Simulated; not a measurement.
# Sr3Pd4Al2, PBE: a self-consistent calculation at fixed positions

Program: an electronic-structure code (development build), plane waves with its own PAW datasets. The cell is a crystal's, with a point defect. It was generated, and needn't be a real material.

## Input

Lengths are in Å, energies in eV and positions fractional. Keys for the starting density, mixing and convergence are left out.

```yaml
crystal:
  lattice:
    - [-5.004744, -0.009082, 2.903315]
    - [5.028781, -0.002707, 2.944734]
    - [0.016787, 7.538027, 2.908827]
  atoms:
    - { symbol: Sr, position: [0.333769, 0.640316, 0.075053] }
    - { symbol: Sr, position: [0.813124, 0.480437, 0.856354] }
    - { symbol: Sr, position: [0.163122, 0.97392, 0.389643] }
    - { symbol: Pd, position: [0.770338, 0.08115, 0.23771] }
    - { symbol: Pd, position: [0.307527, 0.945642, 0.773974] }
    - { symbol: Pd, position: [0.794582, 0.019012, 0.712837] }
    - { symbol: Pd, position: [0.719889, 0.539764, 0.23686] }
    - { symbol: Al, position: [0.004113, 0.979085, 0.022573] }
    - { symbol: Al, position: [0.706961, 0.218575, 0.471396] }
kpoints:
  mp_grid: { grid: [4, 4, 3], shift: [0.0, 0.5, 0.0] }
magnetization:
  spin_polarized: false
scf:
  occupations: { method: fermi_dirac }
  lower_state_search: "off"
hamiltonian:
  pseudopotentials: { kind: paw }
  xc: pbe
basis:
  ecutwfc: 420
```

## Result

- Free energy: -39601.8602 eV per cell, -4400.2067 eV per atom (its zero depends on the PAW datasets)
- Energy extrapolated to zero smearing: -39601.7771 eV per cell
- Valence electrons: 108
- k-points at the start of the run: 24
- Spin: not polarised

Electrons near each atom are the smooth valence density's integral over a sphere (radii in Å: Sr 1.40, Pd 1.40, Al 1.40). The spheres may overlap, only waves up to 11 Å⁻¹ are summed, and the values aren't ionic charges.

| Atom | Electrons |
|---|---|
| Sr 1 | 8.16 |
| Sr 2 | 8.16 |
| Sr 3 | 8.10 |
| Pd 4 | 17.51 |
| Pd 5 | 17.43 |
| Pd 6 | 17.35 |
| Pd 7 | 17.48 |
| Al 8 | 2.39 |
| Al 9 | 2.62 |

Long-wave Fourier components of the smooth valence density, as its integral over the cell times exp(-iG·r), in electrons:

| h k l | d, Å | Re | Im |
|---|---|---|---|
| 0 0 1 | 7.544 | 7.67 | -3.89 |
| 1 -1 0 | 5.017 | -9.99 | -2.68 |
| 0 1 0 | 4.811 | 25.2 | 3.96 |
| 0 1 1 | 4.802 | -17.1 | 28.1 |
| 1 0 0 | 4.781 | 1.84 | 26.1 |
| 1 0 1 | 4.770 | 14.3 | -0.52 |
| 1 -1 -1 | 4.180 | -5.70 | 11.8 |
| 1 -1 1 | 4.175 | -4.59 | -9.40 |
| 0 0 2 | 3.772 | -46.8 | 0.27 |
| 0 1 -1 | 3.576 | -8.23 | -15.4 |
| 0 1 2 | 3.566 | -20.0 | 3.43 |
| 1 0 -1 | 3.565 | -20.5 | -1.70 |
| 1 0 2 | 3.551 | 9.81 | -25.2 |
| 1 -1 -2 | 3.017 | -14.7 | 3.46 |

This state isn't known to be the ground state.
